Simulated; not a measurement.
# CeCu2Si2, PBE: a self-consistent calculation at fixed positions

Program: an electronic-structure code (development build), plane waves with its own PAW datasets. The cell matches entry 4500157 of the Crystallography Open Database, at 1.034 times its volume per atom.

## Input

Lengths are in Å, energies in eV and positions fractional. Keys for the starting density, mixing and convergence are left out.

```yaml
crystal:
  lattice:
    - [-2.06878746, 2.06878746, 5.01018663]
    - [2.06878746, -2.06878746, 5.01018663]
    - [2.06878746, 2.06878746, -5.01018663]
  atoms:
    - { symbol: Ce, position: [0.0, 0.0, 0.0], spin: 1.0 }
    - { symbol: Cu, position: [0.75, 0.25, 0.5], spin: 1.0 }
    - { symbol: Cu, position: [0.25, 0.75, 0.5], spin: 1.0 }
    - { symbol: Si, position: [0.37939, 0.37939, 0.0] }
    - { symbol: Si, position: [0.62061, 0.62061, 0.0] }
kpoints:
  mp_grid: { grid: [5, 5, 6], shift: [0.0, 0.0, 0.0] }
magnetization:
  spin_polarized: true
scf:
  occupations: { method: fermi_dirac }
hamiltonian:
  pseudopotentials: { kind: paw }
  xc: pbe
basis:
  ecutwfc: 420
```

## Result

- Free energy: -21100.4843 eV per cell, -4220.0969 eV per atom (its zero depends on the PAW datasets)
- Energy extrapolated to zero smearing: -21100.3894 eV per cell
- Valence electrons: 58
- k-points at the start of the run: 48
- Spin: collinear
- Total spin moment of the cell: about 0.5 μB

Electrons near each atom are the smooth valence density's integral over a sphere (radii in Å: Ce 1.40, Cu 1.40, Si 1.40). The spheres may overlap, only waves up to 11 Å⁻¹ are summed, and the values aren't ionic charges. The spin moments are the program's own, from other spheres that don't overlap.

| Atom | Electrons | Spin moment, μB |
|---|---|---|
| Ce 1 | 9.41 | 0.50 |
| Cu 2 | 18.71 | 0.00 |
| Cu 3 | 18.71 | 0.00 |
| Si 4 | 3.55 | -0.01 |
| Si 5 | 3.55 | -0.01 |

Long-wave Fourier components of the smooth valence density, as its integral over the cell times exp(-iG·r), in electrons:

| h k l | d, Å | Re | Im |
|---|---|---|---|
| 1 1 -1 | 5.010 | -25.7 | 0.00 |
| 0 1 0 | 3.824 | 3.71 | 0.00 |
| 0 1 -1 | 3.824 | 3.71 | 0.00 |
| 1 0 0 | 3.824 | 3.71 | 0.00 |
| 1 0 -1 | 3.824 | 3.71 | 0.00 |
| 0 0 1 | 2.926 | -22.5 | 0.00 |
| 1 -1 0 | 2.926 | -22.5 | 0.00 |
| 1 2 -1 | 2.599 | 4.25 | 0.00 |
| 1 2 -2 | 2.599 | 4.25 | 0.00 |
| 2 1 -2 | 2.599 | 4.25 | 0.00 |
| 2 1 -1 | 2.599 | 4.25 | 0.00 |
| 0 2 -1 | 2.526 | 29.9 | 0.00 |
| 1 1 0 | 2.526 | 29.9 | 0.00 |
| 1 1 -2 | 2.526 | 29.9 | 0.00 |

This state isn't known to be the ground state. An open f shell has many self-consistent states, and a run often ends in a higher one.
